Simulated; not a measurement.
# NC3H9, PBE: a self-consistent calculation at fixed positions

Program: an electronic-structure code (development build), plane waves with its own PAW datasets. The system is an isolated atom, molecule or cluster in a periodic box.

## Input

Lengths are in Å, energies in eV and positions fractional. Keys for the starting density, mixing and convergence are left out.

```yaml
crystal:
  lattice:
    - [10.706699, 0.0, 0.0]
    - [0.0, 10.189416, 0.0]
    - [0.0, 0.0, 11.220983]
  atoms:
    - { symbol: "N", position: [0.488436958, 0.500259817, 0.490925791] }
    - { symbol: C, position: [0.413133686, 0.428775492, 0.391458205] }
    - { symbol: H, position: [0.367767466, 0.497241218, 0.329841496] }
    - { symbol: H, position: [0.481425629, 0.367546722, 0.347410454] }
    - { symbol: H, position: [0.345685076, 0.363234364, 0.4392715] }
    - { symbol: C, position: [0.419397199, 0.542181808, 0.604176107] }
    - { symbol: H, position: [0.36493244, 0.63129342, 0.597150231] }
    - { symbol: H, position: [0.350982736, 0.467035788, 0.626966656] }
    - { symbol: H, position: [0.487213498, 0.541255495, 0.670158504] }
    - { symbol: C, position: [0.612384031, 0.542913433, 0.468149206] }
    - { symbol: H, position: [0.608707634, 0.636765636, 0.434465763] }
    - { symbol: H, position: [0.653576521, 0.548936039, 0.554290848] }
    - { symbol: H, position: [0.654314924, 0.473416817, 0.407956425] }
kpoints:
  mp_grid: { grid: [1, 1, 1], shift: [0.0, 0.0, 0.0] }
magnetization:
  spin_polarized: false
scf:
  occupations: { method: cold, width: 0.0268 }
  lower_state_search: "off"
hamiltonian:
  pseudopotentials: { kind: paw }
  xc: pbe
basis:
  ecutwfc: 420
```

## Result

- Free energy: -1280.4449 eV per cell, -98.4958 eV per atom (its zero depends on the PAW datasets)
- Energy extrapolated to zero smearing: -1280.4449 eV per cell
- Valence electrons: 26
- k-points at the start of the run: 1
- Spin: not polarised

Electrons near each atom are the smooth valence density's integral over a sphere (radii in Å: N 1.02, C 1.06, H 0.66). The spheres may overlap, only waves up to 11 Å⁻¹ are summed, and the values aren't ionic charges.

| Atom | Electrons |
|---|---|
| N 1 | 5.39 |
| C 2 | 4.51 |
| H 3 | 0.87 |
| H 4 | 0.89 |
| H 5 | 0.84 |
| C 6 | 4.64 |
| H 7 | 0.89 |
| H 8 | 0.88 |
| H 9 | 0.95 |
| C 10 | 4.90 |
| H 11 | 0.97 |
| H 12 | 0.92 |
| H 13 | 0.90 |

Long-wave Fourier components of the smooth valence density, as its integral over the cell times exp(-iG·r), in electrons:

| h k l | d, Å | Re | Im |
|---|---|---|---|
| 0 0 1 | 11.221 | -21.2 | -1.62 |
| 1 0 0 | 10.707 | -20.6 | -2.70 |
| 0 1 0 | 10.189 | -22.9 | 0.54 |
| 1 0 1 | 7.746 | 17.5 | 2.38 |
| 1 0 -1 | 7.746 | 16.0 | 0.04 |
| 0 1 1 | 7.543 | 16.1 | 0.35 |
| 0 1 -1 | 7.543 | 21.2 | -1.87 |
| 1 1 0 | 7.381 | 16.4 | 1.82 |
| 1 -1 0 | 7.381 | 20.0 | 2.47 |
| 1 1 1 | 6.167 | -11.9 | 0.37 |
| 1 1 -1 | 6.167 | -14.7 | -1.00 |
| 1 -1 1 | 6.167 | -19.3 | -3.55 |
| 1 -1 -1 | 6.167 | -13.7 | 0.81 |
| 0 0 2 | 5.611 | 10.6 | 2.49 |

This state isn't known to be the ground state.
